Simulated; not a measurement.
# O6Cu2Zr4, r2SCAN: a self-consistent calculation at fixed positions

Program: an electronic-structure code (development build), plane waves with its own PAW datasets. The cell is a known structure type with other elements put in, at an estimated volume. It was generated, and needn't be a real material.

## Input

Lengths are in Å, energies in eV and positions fractional. Keys for the starting density, mixing and convergence are left out.

```yaml
crystal:
  lattice:
    - [3.19933063, 0.0, 7.01175247]
    - [0.0, 3.19933063, 0.0]
    - [3.19933063, 0.0, -7.01175247]
  atoms:
    - { symbol: O, position: [0.25, 0.5, 0.25], spin: 0.0 }
    - { symbol: O, position: [0.75, 0.5, 0.75], spin: 0.0 }
    - { symbol: Cu, position: [0.0, 0.0, 0.0], spin: 1.0 }
    - { symbol: Cu, position: [0.5, 0.0, 0.5], spin: 1.0 }
    - { symbol: Zr, position: [0.367, 0.5, 0.633], spin: 0.0 }
    - { symbol: Zr, position: [0.867, 0.5, 0.133], spin: 0.0 }
    - { symbol: Zr, position: [0.383, 0.0, 0.117], spin: 0.0 }
    - { symbol: Zr, position: [0.883, 0.0, 0.617], spin: 0.0 }
    - { symbol: O, position: [0.191, 0.5, 0.809], spin: 0.0 }
    - { symbol: O, position: [0.691, 0.5, 0.309], spin: 0.0 }
    - { symbol: O, position: [0.059, 0.0, 0.441], spin: 0.0 }
    - { symbol: O, position: [0.559, 0.0, 0.941], spin: 0.0 }
kpoints:
  mp_grid: { grid: [3, 6, 3], shift: [0.0, 0.0, 0.0] }
magnetization:
  spin_polarized: true
scf:
  occupations: { method: tetrahedron }
hamiltonian:
  pseudopotentials: { kind: paw }
  xc: r2scan
basis:
  ecutwfc: 500
```

## Result

- Free energy: -33461.3251 eV per cell, -2788.4438 eV per atom (its zero depends on the PAW datasets)
- Valence electrons: 122
- k-points at the start of the run: 16
- Spin: collinear
- Total spin moment of the cell: about 1.9 μB

Electrons near each atom are the smooth valence density's integral over a sphere (radii in Å: O 0.95, Cu 1.40, Zr 1.40). The spheres may overlap, only waves up to 11 Å⁻¹ are summed, and the values aren't ionic charges. The spin moments are the program's own, from other spheres that don't overlap.

| Atom | Electrons | Spin moment, μB |
|---|---|---|
| O 1 | 5.64 | 0.09 |
| O 2 | 5.64 | 0.09 |
| Cu 3 | 19.21 | 0.13 |
| Cu 4 | 19.21 | 0.13 |
| Zr 5 | 10.02 | 0.15 |
| Zr 6 | 10.02 | 0.15 |
| Zr 7 | 10.02 | 0.15 |
| Zr 8 | 10.02 | 0.15 |
| O 9 | 5.66 | 0.02 |
| O 10 | 5.66 | 0.02 |
| O 11 | 5.66 | 0.02 |
| O 12 | 5.66 | 0.02 |

Long-wave Fourier components of the smooth valence density, as its integral over the cell times exp(-iG·r), in electrons:

| h k l | d, Å | Re | Im |
|---|---|---|---|
| 1 0 -1 | 7.012 | 26.4 | 0.00 |
| 2 0 -2 | 3.506 | 15.3 | 0.00 |
| 0 1 0 | 3.199 | 21.3 | 0.00 |
| 1 0 1 | 3.199 | 21.3 | 0.00 |
| 0 0 2 | 2.911 | 20.2 | -10.6 |
| 1 1 -1 | 2.911 | 20.2 | -10.6 |
| 1 -1 -1 | 2.911 | 20.2 | -10.6 |
| 2 0 0 | 2.911 | 20.2 | 10.6 |
| 3 0 -1 | 2.363 | 18.1 | 11.4 |
| 1 0 -3 | 2.363 | 18.1 | 11.4 |
| 2 1 -2 | 2.363 | 18.1 | -11.4 |
| 2 -1 -2 | 2.363 | 18.1 | -11.4 |
| 3 0 -3 | 2.337 | 46.3 | 0.00 |
| 1 1 1 | 2.262 | 2.26 | 0.00 |

This state isn't known to be the ground state.
